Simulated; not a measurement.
# ZrRb2Cl6, a composed functional: a self-consistent calculation at fixed positions

Program: an electronic-structure code (development build), plane waves with its own PAW datasets. The cell is a known structure type with other elements put in, at an estimated volume, with no exact symmetry. It was generated, and needn't be a real material.

## Input

Lengths are in Å, energies in eV and positions fractional. Keys for the starting density, mixing and convergence are left out.

```yaml
crystal:
  lattice:
    - [-0.07761719, 5.23188624, 5.19542479]
    - [5.0050776, 0.03725166, 5.08055594]
    - [5.0492703, 5.16121009, -0.00694204]
  atoms:
    - { symbol: Zr, position: [0.996536, 0.979121, 0.016599] }
    - { symbol: Rb, position: [0.266811, 0.248723, 0.227948] }
    - { symbol: Rb, position: [0.76373, 0.756471, 0.723829] }
    - { symbol: Cl, position: [0.764521, 0.212142, 0.239486] }
    - { symbol: Cl, position: [0.276116, 0.72735, 0.236708] }
    - { symbol: Cl, position: [0.232853, 0.773382, 0.769109] }
    - { symbol: Cl, position: [0.746159, 0.248723, 0.766956] }
    - { symbol: Cl, position: [0.239422, 0.233179, 0.770055] }
    - { symbol: Cl, position: [0.792787, 0.763055, 0.205705] }
kpoints:
  mp_grid: { grid: [3, 3, 3], shift: [0.5, 0.5, 0.0] }
magnetization:
  spin_polarized: false
scf:
  occupations: { method: fermi_dirac, width: 0.0263 }
  lower_state_search: "off"
hamiltonian:
  pseudopotentials: { kind: paw }
  xc:
    exchange: { pbe: { weight: 1.0, kappa: 0.757, mu: 0.2743 } }
    correlation: { pbe: { weight: 1.0, beta: 0.0326 } }
basis:
  ecutwfc: 420
```

## Result

- Free energy: -17440.3885 eV per cell, -1937.8209 eV per atom (its zero depends on the PAW datasets)
- Energy extrapolated to zero smearing: -17440.3885 eV per cell
- Valence electrons: 72
- k-points at the start of the run: 14
- Spin: not polarised

Electrons near each atom are the smooth valence density's integral over a sphere (radii in Å: Zr 1.40, Rb 1.40, Cl 1.28). The spheres may overlap, only waves up to 11 Å⁻¹ are summed, and the values aren't ionic charges.

| Atom | Electrons |
|---|---|
| Zr 1 | 10.33 |
| Rb 2 | 7.43 |
| Rb 3 | 7.43 |
| Cl 4 | 6.32 |
| Cl 5 | 6.22 |
| Cl 6 | 6.32 |
| Cl 7 | 6.23 |
| Cl 8 | 6.24 |
| Cl 9 | 6.40 |

Long-wave Fourier components of the smooth valence density, as the integral over the cell of the density times exp(-iG·r), in electrons:

| h k l | d, Å | Re | Im |
|---|---|---|---|
| 1 0 0 | 6.022 | 11.4 | -0.02 |
| 0 0 1 | 5.914 | 13.8 | -0.73 |
| 1 1 1 | 5.901 | 13.1 | 0.40 |
| 0 1 0 | 5.845 | 12.2 | 1.16 |
| 1 0 1 | 5.177 | 6.98 | -1.04 |
| 1 1 0 | 5.139 | 7.45 | 4.47 |
| 0 1 1 | 5.065 | 7.38 | -0.05 |
| 2 1 1 | 3.686 | 8.72 | 1.95 |
| 1 0 -1 | 3.651 | 8.86 | -0.99 |
| 1 -1 0 | 3.632 | 8.81 | -0.98 |
| 0 1 -1 | 3.610 | 8.40 | 0.37 |
| 1 1 2 | 3.609 | 8.55 | 2.25 |
| 1 2 1 | 3.565 | 8.86 | 1.52 |
| 2 0 1 | 3.144 | 8.95 | -0.60 |

This state isn't known to be the ground state.
